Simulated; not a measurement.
# CoF2H, a composed functional: a self-consistent calculation at fixed positions

Program: an electronic-structure code (development build), plane waves with its own PAW datasets. The cell is a known structure type with other elements put in, then strained and with its atoms displaced. It was generated, and needn't be a real material.

## Input

Lengths are in Å, energies in eV and positions fractional. Keys for the starting density, mixing and convergence are left out.

```yaml
crystal:
  lattice:
    - [3.014462, -0.021247, 0.026051]
    - [-1.525632, 2.604066, 0.006234]
    - [-1.472734, 0.90979, 4.638664]
  atoms:
    - { symbol: Co, position: [0.994674, 0.992011, 0.991987], spin: 3.0 }
    - { symbol: F, position: [0.399889, 0.604126, 0.214226], spin: 0.0 }
    - { symbol: F, position: [0.572392, 0.390285, 0.774056], spin: 0.0 }
    - { symbol: H, position: [0.4917, 0.502265, 0.495263], spin: 0.0 }
kpoints:
  mp_grid: { grid: [7, 7, 4], shift: [0, 0, 0] }
magnetization:
  spin_polarized: true
scf:
  occupations: { method: fermi_dirac }
hamiltonian:
  pseudopotentials: { kind: paw }
  xc:
    exchange: pbe
    correlation: pbe
    exx: { coeff: 0.455, omega: 0.232 }
basis:
  ecutwfc: 420
```

## Result

- Free energy: -6754.5334 eV per cell, -1688.6334 eV per atom (its zero depends on the PAW datasets)
- Energy extrapolated to zero smearing: -6754.5333 eV per cell
- Valence electrons: 32
- k-points at the start of the run: 99
- Spin: collinear
- Total spin moment of the cell: about 2.0 μB

Electrons near each atom are the smooth valence density's integral over a sphere (radii in Å: Co 1.39, F 0.96, H 0.66). The spheres may overlap, only waves up to 11 Å⁻¹ are summed, and the values aren't ionic charges. The spin moments are the program's own, from other spheres that don't overlap.

| Atom | Electrons | Spin moment, μB |
|---|---|---|
| Co 1 | 17.07 | 1.80 |
| F 2 | 6.84 | 0.03 |
| F 3 | 6.84 | 0.03 |
| H 4 | 0.56 | 0.00 |

Long-wave Fourier components of the smooth valence density, as its integral over the cell times exp(-iG·r), in electrons:

| h k l | d, Å | Re | Im |
|---|---|---|---|
| 0 0 1 | 4.644 | 16.6 | 0.81 |
| 1 -1 -1 | 2.573 | 2.88 | -1.09 |
| 1 0 0 | 2.557 | 2.91 | -0.37 |
| 0 1 0 | 2.542 | 3.59 | 0.46 |
| 1 -1 0 | 2.460 | 15.2 | 0.07 |
| 0 1 1 | 2.442 | 16.2 | 1.40 |
| 1 0 -1 | 2.410 | 15.0 | -0.02 |
| 0 0 2 | 2.322 | 2.59 | 0.49 |
| 1 0 1 | 2.101 | 4.97 | 0.19 |
| 1 -1 -2 | 2.087 | 4.86 | -1.18 |
| 0 1 -1 | 2.065 | 4.15 | 0.11 |
| 1 -1 1 | 1.917 | 16.7 | 1.09 |
| 0 1 2 | 1.913 | 16.3 | 2.07 |
| 1 0 -2 | 1.876 | 16.4 | -0.53 |

This state isn't known to be the ground state.
